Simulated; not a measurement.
# Cu2O2, r2SCAN: a self-consistent calculation at fixed positions

Program: an electronic-structure code (development build), plane waves with its own PAW datasets. The cell is a known structure type with other elements put in, at an estimated volume. It was generated, and needn't be a real material.

## Input

Lengths are in Å, energies in eV and positions fractional. Keys for the starting density, mixing and convergence are left out.

```yaml
crystal:
  lattice:
    - [4.18631522, 2.09315761, 2.09315761]
    - [2.09315761, 4.18631522, 2.09315761]
    - [2.09315761, 2.09315761, 4.18631522]
  atoms:
    - { symbol: Cu, position: [0.0, 0.0, 0.0], spin: 1.0 }
    - { symbol: Cu, position: [0.5, 0.5, 0.5], spin: 1.0 }
    - { symbol: O, position: [0.25, 0.25, 0.25] }
    - { symbol: O, position: [0.75, 0.75, 0.75] }
kpoints:
  mp_grid: { grid: [7, 7, 7], shift: [0.0, 0.0, 0.0] }
magnetization:
  spin_polarized: true
scf:
  occupations: { method: fermi_dirac }
hamiltonian:
  pseudopotentials: { kind: paw }
  xc: r2scan
basis:
  ecutwfc: 500
```

## Result

- Free energy: -14396.8126 eV per cell, -3599.2032 eV per atom (its zero depends on the PAW datasets)
- Energy extrapolated to zero smearing: -14396.7796 eV per cell
- Valence electrons: 50
- k-points at the start of the run: 44
- Spin: collinear
- Total spin moment of the cell: about 1.9 μB

Electrons near each atom are the smooth valence density's integral over a sphere (radii in Å: Cu 1.40, O 0.95). The spheres may overlap, only waves up to 11 Å⁻¹ are summed, and the values aren't ionic charges. The spin moments are the program's own, from other spheres that don't overlap.

| Atom | Electrons | Spin moment, μB |
|---|---|---|
| Cu 1 | 18.77 | 0.61 |
| Cu 2 | 18.77 | 0.61 |
| O 3 | 5.69 | 0.33 |
| O 4 | 5.69 | 0.33 |

Long-wave Fourier components of the smooth valence density, as its integral over the cell times exp(-iG·r), in electrons:

| h k l | d, Å | Re | Im |
|---|---|---|---|
| 0 1 1 | 2.417 | 18.4 | 0.00 |
| 1 0 1 | 2.417 | 18.4 | 0.00 |
| 1 1 0 | 2.417 | 18.4 | 0.00 |
| 2 2 2 | 2.417 | 18.4 | 0.00 |
| 2 1 1 | 2.093 | 30.0 | 0.00 |
| 1 1 2 | 2.093 | 30.0 | 0.00 |
| 1 2 1 | 2.093 | 30.0 | 0.00 |
| 1 0 -1 | 1.480 | 20.5 | 0.00 |
| 1 -1 0 | 1.480 | 20.5 | 0.00 |
| 2 3 3 | 1.480 | 20.5 | 0.00 |
| 3 2 3 | 1.480 | 20.5 | 0.00 |
| 3 3 2 | 1.480 | 20.5 | 0.00 |
| 0 1 -1 | 1.480 | 20.5 | 0.00 |
| 0 0 2 | 1.262 | 11.4 | 0.00 |

This state isn't known to be the ground state.
